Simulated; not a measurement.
# HHg4, PBE: a self-consistent calculation at fixed positions

Program: an electronic-structure code (development build), plane waves with its own PAW datasets. The cell is a known structure type with other elements put in, then strained and with its atoms displaced. It was generated, and needn't be a real material.

## Input

Lengths are in Å, energies in eV and positions fractional. Keys for the starting density, mixing and convergence are left out.

```yaml
crystal:
  lattice:
    - [-3.146602, 3.086149, 3.109101]
    - [3.11338, -3.071688, 3.061418]
    - [3.113919, 3.039005, -3.09464]
  atoms:
    - { symbol: H, position: [0.014563, 0.985384, 0.035513] }
    - { symbol: Hg, position: [0.579525, 0.545984, 0.547162] }
    - { symbol: Hg, position: [0.445456, 0.977829, 0.996966] }
    - { symbol: Hg, position: [0.011715, 0.022144, 0.489709] }
    - { symbol: Hg, position: [0.931662, 0.446195, 0.013758] }
kpoints:
  mp_grid: { grid: [4, 4, 4], shift: [0.5, 0.5, 0.5] }
magnetization:
  spin_polarized: false
scf:
  occupations: { method: methfessel_paxton, width: 0.2225 }
  lower_state_search: "off"
hamiltonian:
  pseudopotentials: { kind: paw }
  xc: pbe
basis:
  ecutwfc: 420
```

## Result

- Free energy: -55268.0282 eV per cell, -11053.6056 eV per atom (its zero depends on the PAW datasets)
- Energy extrapolated to zero smearing: -55268.0271 eV per cell
- Valence electrons: 81
- k-points at the start of the run: 32
- Spin: not polarised

Electrons near each atom are the smooth valence density's integral over a sphere (radii in Å: H 0.66, Hg 1.40). The spheres may overlap, only waves up to 11 Å⁻¹ are summed, and the values aren't ionic charges.

| Atom | Electrons |
|---|---|
| H 1 | 0.49 |
| Hg 2 | 18.51 |
| Hg 3 | 18.51 |
| Hg 4 | 18.50 |
| Hg 5 | 18.52 |

Long-wave Fourier components of the smooth valence density, as its integral over the cell times exp(-iG·r), in electrons:

| h k l | d, Å | Re | Im |
|---|---|---|---|
| 1 0 -1 | 4.407 | -0.58 | 1.87 |
| 1 -1 0 | 4.390 | 0.83 | -7.04 |
| 0 1 0 | 4.360 | 2.06 | -0.67 |
| 1 0 0 | 4.357 | 2.18 | 7.58 |
| 0 0 1 | 4.344 | 1.46 | 2.34 |
| 0 1 -1 | 4.337 | 2.39 | -1.05 |
| 1 -1 -1 | 3.113 | -50.4 | -5.71 |
| 1 1 -1 | 3.085 | -42.8 | -5.67 |
| 1 -1 1 | 3.062 | -48.2 | 1.40 |
| 2 -1 -1 | 2.551 | 0.12 | -4.33 |
| 2 0 -1 | 2.537 | -3.41 | 24.3 |
| 1 0 -2 | 2.529 | -1.07 | -0.08 |
| 1 -2 0 | 2.529 | 0.01 | -2.09 |
| 2 -1 0 | 2.527 | 2.94 | 6.89 |

This state isn't known to be the ground state.
